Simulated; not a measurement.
# Sn2P2O6H2, PBEsol: a self-consistent calculation at fixed positions

Program: an electronic-structure code (development build), plane waves with its own PAW datasets. The cell is strained, with displaced atoms. It was generated, and needn't be a real material.

## Input

Lengths are in Å, energies in eV and positions fractional. Keys for the starting density, mixing and convergence are left out.

```yaml
crystal:
  lattice:
    - [4.786639, 0.04379, 4.105327]
    - [3.578448, -6.265184, -0.011103]
    - [2.443387, -0.001881, -4.077932]
  atoms:
    - { symbol: Sn, position: [0.7545, 0.27569, 0.813545] }
    - { symbol: Sn, position: [0.006034, 0.744802, 0.594728] }
    - { symbol: P, position: [0.366112, 0.276167, 0.25312] }
    - { symbol: P, position: [0.640649, 0.71339, 0.045552] }
    - { symbol: O, position: [0.58807, 0.153594, 0.177002] }
    - { symbol: O, position: [0.761679, 0.843685, 0.833672] }
    - { symbol: O, position: [0.139679, 0.450645, 0.96878] }
    - { symbol: O, position: [0.574403, 0.571991, 0.907135] }
    - { symbol: O, position: [0.411969, 0.384619, 0.494382] }
    - { symbol: O, position: [0.797663, 0.604666, 0.383877] }
    - { symbol: H, position: [0.264292, 0.13789, 0.388858] }
    - { symbol: H, position: [0.40774, 0.846235, 0.023085] }
kpoints:
  mp_grid: { grid: [3, 3, 4], shift: [0.5, 0.0, 0.0] }
magnetization:
  spin_polarized: false
scf:
  occupations: { method: fermi_dirac }
  lower_state_search: "off"
hamiltonian:
  pseudopotentials: { kind: paw }
  xc: pbesol
basis:
  ecutwfc: 420
```

## Result

- Free energy: -16778.4858 eV per cell, -1398.2071 eV per atom (its zero depends on the PAW datasets)
- Energy extrapolated to zero smearing: -16778.4858 eV per cell
- Valence electrons: 76
- k-points at the start of the run: 19
- Spin: not polarised

Electrons near each atom are the smooth valence density's integral over a sphere (radii in Å: Sn 1.40, P 1.39, O 0.95, H 0.66). The spheres may overlap, only waves up to 11 Å⁻¹ are summed, and the values aren't ionic charges.

| Atom | Electrons |
|---|---|
| Sn 1 | 12.05 |
| Sn 2 | 12.19 |
| P 3 | 8.11 |
| P 4 | 8.24 |
| O 5 | 5.86 |
| O 6 | 5.76 |
| O 7 | 5.79 |
| O 8 | 5.91 |
| O 9 | 5.80 |
| O 10 | 5.83 |
| H 11 | 0.73 |
| H 12 | 0.77 |

Long-wave Fourier components of the smooth valence density, as its integral over the cell times exp(-iG·r), in electrons:

| h k l | d, Å | Re | Im |
|---|---|---|---|
| 0 1 0 | 6.286 | -15.5 | 0.68 |
| 1 0 0 | 5.603 | -2.37 | 18.8 |
| 1 1 0 | 5.541 | -2.68 | 17.6 |
| 0 0 1 | 4.393 | 3.62 | 11.2 |
| 0 1 1 | 4.389 | -5.24 | -9.35 |
| 1 0 -1 | 4.087 | 0.86 | -2.46 |
| 1 -1 0 | 3.497 | 3.15 | -10.9 |
| 1 1 1 | 3.471 | -0.42 | 0.78 |
| 1 2 0 | 3.452 | 1.27 | -8.15 |
| 1 -1 -1 | 3.439 | -3.03 | 19.9 |
| 1 1 -1 | 3.414 | 1.52 | -20.1 |
| 0 2 0 | 3.143 | -15.0 | 0.98 |
| 0 1 -1 | 3.126 | 4.41 | -4.10 |
| 0 2 1 | 3.121 | -5.68 | -8.09 |

This state isn't known to be the ground state.
